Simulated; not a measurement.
# B4Os6Lu2, PBE: a self-consistent calculation at fixed positions

Program: an electronic-structure code (development build), plane waves with its own PAW datasets. The cell is disordered. It was generated, and needn't be a real material.

## Input

Lengths are in Å, energies in eV and positions fractional. Keys for the starting density, mixing and convergence are left out.

```yaml
crystal:
  lattice:
    - [5.451334, -0.031164, -0.632851]
    - [1.105261, 4.396338, 0.454675]
    - [0.875454, -0.488192, 6.730502]
  atoms:
    - { symbol: B, position: [0.059551, 0.658964, 0.13643] }
    - { symbol: B, position: [0.072251, 0.754952, 0.384053] }
    - { symbol: B, position: [0.109973, 0.413101, 0.941843] }
    - { symbol: B, position: [0.898346, 0.99863, 0.712261] }
    - { symbol: Os, position: [0.951763, 0.450177, 0.653584] }
    - { symbol: Os, position: [0.785926, 0.147624, 0.413798] }
    - { symbol: Os, position: [0.487117, 0.329597, 0.858663] }
    - { symbol: Os, position: [0.889916, 0.094357, 0.0185] }
    - { symbol: Os, position: [0.418546, 0.535498, 0.512479] }
    - { symbol: Os, position: [0.572408, 0.819908, 0.758482] }
    - { symbol: Lu, position: [0.253962, 0.169049, 0.270191] }
    - { symbol: Lu, position: [0.629592, 0.634122, 0.152248] }
kpoints:
  mp_grid: { grid: [4, 4, 3], shift: [0.5, 0.5, 0.0] }
magnetization:
  spin_polarized: false
scf:
  occupations: { method: gaussian, width: 0.1119 }
  lower_state_search: "off"
hamiltonian:
  pseudopotentials: { kind: paw }
  xc: pbe
basis:
  ecutwfc: 420
```

## Result

- Free energy: -98388.7139 eV per cell, -8199.0595 eV per atom (its zero depends on the PAW datasets)
- Energy extrapolated to zero smearing: -98388.6855 eV per cell
- Valence electrons: 158
- k-points at the start of the run: 24
- Spin: not polarised

Electrons near each atom are the smooth valence density's integral over a sphere (radii in Å: B 1.15, Os 1.40, Lu 1.40). The spheres may overlap, only waves up to 11 Å⁻¹ are summed, and the values aren't ionic charges.

| Atom | Electrons |
|---|---|
| B 1 | 3.20 |
| B 2 | 3.19 |
| B 3 | 3.29 |
| B 4 | 3.13 |
| Os 5 | 15.11 |
| Os 6 | 15.30 |
| Os 7 | 15.47 |
| Os 8 | 15.34 |
| Os 9 | 15.33 |
| Os 10 | 15.38 |
| Lu 11 | 23.33 |
| Lu 12 | 23.37 |

Long-wave Fourier components of the smooth valence density, as its integral over the cell times exp(-iG·r), in electrons:

| h k l | d, Å | Re | Im |
|---|---|---|---|
| 0 0 1 | 6.792 | 1.29 | -12.7 |
| 1 0 0 | 5.349 | -18.2 | 15.6 |
| 0 1 0 | 4.432 | -11.2 | -17.1 |
| 1 0 1 | 4.203 | -14.2 | 8.37 |
| 1 0 -1 | 4.201 | 5.60 | 13.3 |
| 1 1 0 | 3.864 | 0.04 | -18.1 |
| 0 1 1 | 3.817 | -1.65 | -5.71 |
| 0 1 -1 | 3.615 | 12.8 | 14.4 |
| 1 1 1 | 3.436 | -18.7 | -5.05 |
| 0 0 2 | 3.396 | -15.2 | -5.60 |
| 1 1 -1 | 3.286 | 14.0 | -7.22 |
| 1 -1 0 | 3.090 | 31.1 | 15.7 |
| 1 0 2 | 2.868 | 23.0 | 6.63 |
| 1 0 -2 | 2.866 | -2.10 | 16.2 |

This state isn't known to be the ground state.
